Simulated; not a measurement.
# Cd2Se2, PBE with spin-orbit coupling: a self-consistent calculation at fixed positions

Program: an electronic-structure code (development build), plane waves with its own PAW datasets. The cell matches entry 9016056 of the Crystallography Open Database, at 1.048 times its volume per atom.

## Input

Lengths are in Å, energies in eV and positions fractional. Keys for the starting density, mixing and convergence are left out.

```yaml
crystal:
  lattice:
    - [2.18312, 3.781271, 0.0]
    - [-2.18312, 3.781271, 0.0]
    - [0.0, 0.0, 7.119642]
  atoms:
    - { symbol: Cd, position: [0.33333, 0.33334, 0.0] }
    - { symbol: Cd, position: [0.66666, 0.66667, 0.5] }
    - { symbol: Se, position: [0.33333, 0.33334, 0.37679] }
    - { symbol: Se, position: [0.66666, 0.66667, 0.87679] }
kpoints:
  mp_grid: { grid: [5, 5, 3], shift: [0.0, 0.0, 0.0] }
magnetization:
  noncollinear: true
  spin_orbit: true
scf:
  occupations: { method: fermi_dirac }
hamiltonian:
  pseudopotentials: { kind: paw_fr }
  xc: pbe
basis:
  ecutwfc: 420
```

## Result

- Free energy: -27455.2784 eV per cell, -6863.8196 eV per atom (its zero depends on the PAW datasets)
- Energy extrapolated to zero smearing: -27455.2769 eV per cell
- Valence electrons: 72
- k-points at the start of the run: 10
- Spin: spinor wavefunctions, with every site's spin moment under 0.01 μB

Electrons near each atom are the smooth valence density's integral over a sphere (radii in Å: Cd 1.40, Se 1.40). The spheres may overlap, only waves up to 11 Å⁻¹ are summed, and the values aren't ionic charges.

| Atom | Electrons |
|---|---|
| Cd 1 | 18.68 |
| Cd 2 | 18.68 |
| Se 3 | 15.07 |
| Se 4 | 15.07 |

Long-wave Fourier components of the smooth valence density, as its integral over the cell times exp(-iG·r), in electrons:

| h k l | d, Å | Re | Im |
|---|---|---|---|
| 0 1 0 | 3.781 | -27.7 | 0.00 |
| 1 0 0 | 3.781 | -27.7 | 0.00 |
| 1 1 0 | 3.781 | -27.7 | 0.00 |
| 0 0 2 | 3.560 | 30.2 | 24.1 |
| 0 1 1 | 3.340 | -14.1 | -10.4 |
| 0 1 -1 | 3.340 | 14.1 | -10.4 |
| 1 0 1 | 3.340 | -14.1 | -10.4 |
| 1 0 -1 | 3.340 | 14.1 | -10.4 |
| 1 1 1 | 3.340 | 14.1 | 10.4 |
| 1 1 -1 | 3.340 | -14.1 | 10.4 |
| 0 1 2 | 2.592 | -12.3 | -9.78 |
| 0 1 -2 | 2.592 | -12.3 | 9.78 |
| 1 0 2 | 2.592 | -12.3 | -9.78 |
| 1 0 -2 | 2.592 | -12.3 | 9.78 |

This state isn't known to be the ground state.
